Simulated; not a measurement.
# Au8Pb4K2, PBE: a self-consistent calculation at fixed positions

Program: an electronic-structure code (development build), plane waves with its own PAW datasets. The cell is a known structure type with other elements put in, then strained and with its atoms displaced. It was generated, and needn't be a real material.

## Input

Lengths are in Å, energies in eV and positions fractional. Keys for the starting density, mixing and convergence are left out.

```yaml
crystal:
  lattice:
    - [-4.625886, 4.498049, 4.431003]
    - [4.579327, -4.521887, 4.407471]
    - [4.659928, 4.55593, -4.455694]
  atoms:
    - { symbol: Au, position: [0.984541, 0.47611, 0.798573] }
    - { symbol: Au, position: [0.512994, 0.699683, 0.45536] }
    - { symbol: Au, position: [0.686423, 0.209643, 0.245037] }
    - { symbol: Au, position: [0.210882, 0.990591, 0.527296] }
    - { symbol: Au, position: [0.514186, 0.334002, 0.546655] }
    - { symbol: Au, position: [0.010133, 0.479434, 0.161919] }
    - { symbol: Au, position: [0.82128, 0.034785, 0.523324] }
    - { symbol: Au, position: [0.283323, 0.787349, 0.756471] }
    - { symbol: Pb, position: [0.59602, 0.09709, 0.776661] }
    - { symbol: Pb, position: [0.099032, 0.327313, 0.479299] }
    - { symbol: Pb, position: [0.3276, 0.808364, 0.181425] }
    - { symbol: Pb, position: [0.846487, 0.57979, 0.49186] }
    - { symbol: K, position: [0.168914, 0.153651, 0.905049] }
    - { symbol: K, position: [0.736315, 0.745481, 0.011183] }
kpoints:
  mp_grid: { grid: [3, 3, 3], shift: [0.0, 0.0, 0.0] }
magnetization:
  spin_polarized: false
scf:
  occupations: { method: fermi_dirac }
  lower_state_search: "off"
hamiltonian:
  pseudopotentials: { kind: paw }
  xc: pbe
basis:
  ecutwfc: 420
```

## Result

- Free energy: -155895.2028 eV per cell, -11135.3716 eV per atom (its zero depends on the PAW datasets)
- Energy extrapolated to zero smearing: -155895.1186 eV per cell
- Valence electrons: 226
- k-points at the start of the run: 14
- Spin: not polarised

Electrons near each atom are the smooth valence density's integral over a sphere (radii in Å: Au 1.40, Pb 1.40, K 1.40). The spheres may overlap, only waves up to 11 Å⁻¹ are summed, and the values aren't ionic charges.

| Atom | Electrons |
|---|---|
| Au 1 | 17.86 |
| Au 2 | 17.84 |
| Au 3 | 17.94 |
| Au 4 | 17.86 |
| Au 5 | 17.76 |
| Au 6 | 17.78 |
| Au 7 | 17.90 |
| Au 8 | 17.88 |
| Pb 9 | 12.11 |
| Pb 10 | 12.08 |
| Pb 11 | 12.06 |
| Pb 12 | 12.21 |
| K 13 | 7.89 |
| K 14 | 7.82 |

Long-wave Fourier components of the smooth valence density, as its integral over the cell times exp(-iG·r), in electrons:

| h k l | d, Å | Re | Im |
|---|---|---|---|
| 0 0 1 | 6.490 | -53.9 | 9.89 |
| 1 -1 0 | 6.442 | -54.8 | 2.40 |
| 1 0 -1 | 6.420 | -1.06 | -8.34 |
| 0 1 0 | 6.353 | -3.60 | -5.03 |
| 0 1 -1 | 6.341 | -7.26 | -1.71 |
| 1 0 0 | 6.307 | 5.44 | 1.31 |
| 1 -1 -1 | 4.619 | -36.8 | 0.37 |
| 1 -1 1 | 4.527 | -15.5 | 3.53 |
| 1 1 -1 | 4.419 | -23.0 | 9.71 |
| 1 0 -2 | 3.756 | 1.37 | 8.94 |
| 2 -1 -1 | 3.731 | 27.6 | 8.09 |
| 0 1 1 | 3.723 | -13.6 | 16.8 |
| 0 1 -2 | 3.716 | 8.34 | 2.81 |
| 1 -2 0 | 3.711 | 23.9 | 2.33 |

This state isn't known to be the ground state.
